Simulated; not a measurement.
# F6ReO2, r2SCAN: a self-consistent calculation at fixed positions

Program: an electronic-structure code (development build), plane waves with its own PAW datasets. The cell is a known structure type with other elements put in, at an estimated volume. It was generated, and needn't be a real material.

## Input

Lengths are in Å, energies in eV and positions fractional. Keys for the starting density, mixing and convergence are left out.

```yaml
crystal:
  lattice:
    - [2.51440756, 4.35507876, 0.0]
    - [-2.51440756, 4.35507876, 0.0]
    - [0.0, 0.0, 3.94418603]
  atoms:
    - { symbol: F, position: [0.1617, 0.6766, 0.7724] }
    - { symbol: F, position: [0.1617, 0.1617, 0.7724] }
    - { symbol: F, position: [0.6766, 0.1617, 0.7724] }
    - { symbol: F, position: [0.8383, 0.3234, 0.2276] }
    - { symbol: F, position: [0.3234, 0.8383, 0.2276] }
    - { symbol: F, position: [0.8383, 0.8383, 0.2276] }
    - { symbol: Re, position: [0.0, 0.0, 0.0] }
    - { symbol: O, position: [0.3333, 0.3334, 0.3007] }
    - { symbol: O, position: [0.6667, 0.6666, 0.6993] }
kpoints:
  mp_grid: { grid: [4, 4, 5], shift: [0.0, 0.0, 0.0] }
magnetization:
  spin_polarized: false
scf:
  occupations: { method: fermi_dirac }
  lower_state_search: "off"
hamiltonian:
  pseudopotentials: { kind: paw }
  xc: r2scan
basis:
  ecutwfc: 500
```

## Result

- Free energy: -16856.2608 eV per cell, -1872.9179 eV per atom (its zero depends on the PAW datasets)
- Energy extrapolated to zero smearing: -16856.0131 eV per cell
- Valence electrons: 69
- k-points at the start of the run: 27
- Spin: not polarised

Electrons near each atom are the smooth valence density's integral over a sphere (radii in Å: F 0.96, Re 1.40, O 0.95). The spheres may overlap, only waves up to 11 Å⁻¹ are summed, and the values aren't ionic charges.

| Atom | Electrons |
|---|---|
| F 1 | 6.93 |
| F 2 | 6.93 |
| F 3 | 6.93 |
| F 4 | 6.93 |
| F 5 | 6.93 |
| F 6 | 6.93 |
| Re 7 | 18.56 |
| O 8 | 5.24 |
| O 9 | 5.24 |

Long-wave Fourier components of the smooth valence density, as its integral over the cell times exp(-iG·r), in electrons:

| h k l | d, Å | Re | Im |
|---|---|---|---|
| 0 1 0 | 4.355 | 12.8 | 0.00 |
| 1 0 0 | 4.355 | 12.8 | 0.00 |
| 1 1 0 | 4.355 | 12.8 | 0.00 |
| 0 0 1 | 3.944 | 11.8 | 0.00 |
| 0 1 1 | 2.924 | 11.4 | 0.00 |
| 0 1 -1 | 2.924 | 8.56 | 0.00 |
| 1 0 1 | 2.924 | 11.4 | 0.00 |
| 1 0 -1 | 2.924 | 8.56 | 0.00 |
| 1 1 1 | 2.924 | 8.56 | 0.00 |
| 1 1 -1 | 2.924 | 11.4 | 0.00 |
| 1 2 0 | 2.514 | 4.35 | 0.00 |
| 1 -1 0 | 2.514 | 4.35 | 0.00 |
| 2 1 0 | 2.514 | 4.35 | 0.00 |
| 0 2 0 | 2.178 | -10.8 | 0.00 |

This state isn't known to be the ground state.
